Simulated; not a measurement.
# FeGeAg2S4, PBE with spin-orbit coupling: a self-consistent calculation at fixed positions

Program: an electronic-structure code (development build), plane waves with its own PAW datasets. The cell is a known structure type with other elements put in, at an estimated volume. It was generated, and needn't be a real material.

## Input

Lengths are in Å, energies in eV and positions fractional. Keys for the starting density, mixing and convergence are left out.

```yaml
crystal:
  lattice:
    - [0.0, 5.712867, 0.0]
    - [5.712867, 0.0, 0.0]
    - [2.856434, 2.856434, -5.454096]
  atoms:
    - { symbol: Fe, position: [0.0, 0.0, 0.0], spin: 4, spin_axis: [0.42086, 0.42086, -0.80359] }
    - { symbol: Ge, position: [0.5, 0.5, 0.0] }
    - { symbol: Ag, position: [0.25, 0.75, 0.5] }
    - { symbol: Ag, position: [0.75, 0.25, 0.5] }
    - { symbol: S, position: [0.377, 0.377, 0.736] }
    - { symbol: S, position: [0.623, 0.113, 0.264] }
    - { symbol: S, position: [0.887, 0.887, 0.736] }
    - { symbol: S, position: [0.113, 0.623, 0.264] }
kpoints:
  mp_grid: { grid: [4, 4, 4], shift: [0.0, 0.0, 0.5] }
magnetization:
  noncollinear: true
  spin_orbit: true
scf:
  occupations: { method: fermi_dirac }
hamiltonian:
  pseudopotentials: { kind: paw_fr }
  xc: pbe
total_charge: 1
basis:
  ecutwfc: 420
```

## Result

- Free energy: -27577.9792 eV per cell, -3447.2474 eV per atom (its zero depends on the PAW datasets)
- Energy extrapolated to zero smearing: -27577.9170 eV per cell
- Valence electrons: 91
- k-points at the start of the run: 32
- Spin: spinor wavefunctions
- Total spin moment of the cell: about (2.8, 2.8, -0.3) μB

Electrons near each atom are the smooth valence density's integral over a sphere (radii in Å: Fe 1.40, Ge 1.40, Ag 1.40, S 1.32). The spheres may overlap, only waves up to 11 Å⁻¹ are summed, and the values aren't ionic charges. The spin moments are the program's own, under a smooth weight round each atom that overlaps its neighbours', so an atom can show some of a neighbour's spin and they needn't add up to the total.

| Atom | Electrons | Spin moment (x, y, z), μB |
|---|---|---|
| Fe 1 | 15.02 | 2.33, 2.33, -0.24 |
| Ge 2 | 12.55 | 0.01, 0.01, 0.00 |
| Ag 3 | 18.20 | 0.01, 0.01, 0.00 |
| Ag 4 | 18.20 | 0.01, 0.01, 0.00 |
| S 5 | 5.30 | 0.04, 0.04, 0.00 |
| S 6 | 5.30 | 0.04, 0.04, 0.00 |
| S 7 | 5.30 | 0.04, 0.04, 0.00 |
| S 8 | 5.30 | 0.04, 0.04, 0.00 |

Long-wave Fourier components of the smooth valence density, as its integral over the cell times exp(-iG·r), in electrons:

| h k l | d, Å | Re | Im |
|---|---|---|---|
| 0 0 1 | 5.454 | -8.52 | 0.00 |
| 0 1 1 | 5.061 | 2.39 | 0.00 |
| 1 0 1 | 5.061 | 2.39 | 0.00 |
| 0 1 0 | 5.061 | 2.39 | 0.00 |
| 1 0 0 | 5.061 | 2.39 | 0.00 |
| 1 -1 0 | 4.040 | -6.07 | 0.00 |
| 1 1 1 | 4.040 | -6.07 | 0.00 |
| 1 1 2 | 3.246 | 48.2 | -11.7 |
| 1 -1 1 | 3.246 | 48.2 | 11.7 |
| 1 -1 -1 | 3.246 | 48.2 | -11.7 |
| 1 1 0 | 3.246 | 48.2 | 11.7 |
| 0 1 2 | 3.067 | 1.52 | 0.00 |
| 1 0 2 | 3.067 | 1.52 | 0.00 |
| 0 1 -1 | 3.067 | 1.52 | 0.00 |

This state isn't known to be the ground state.
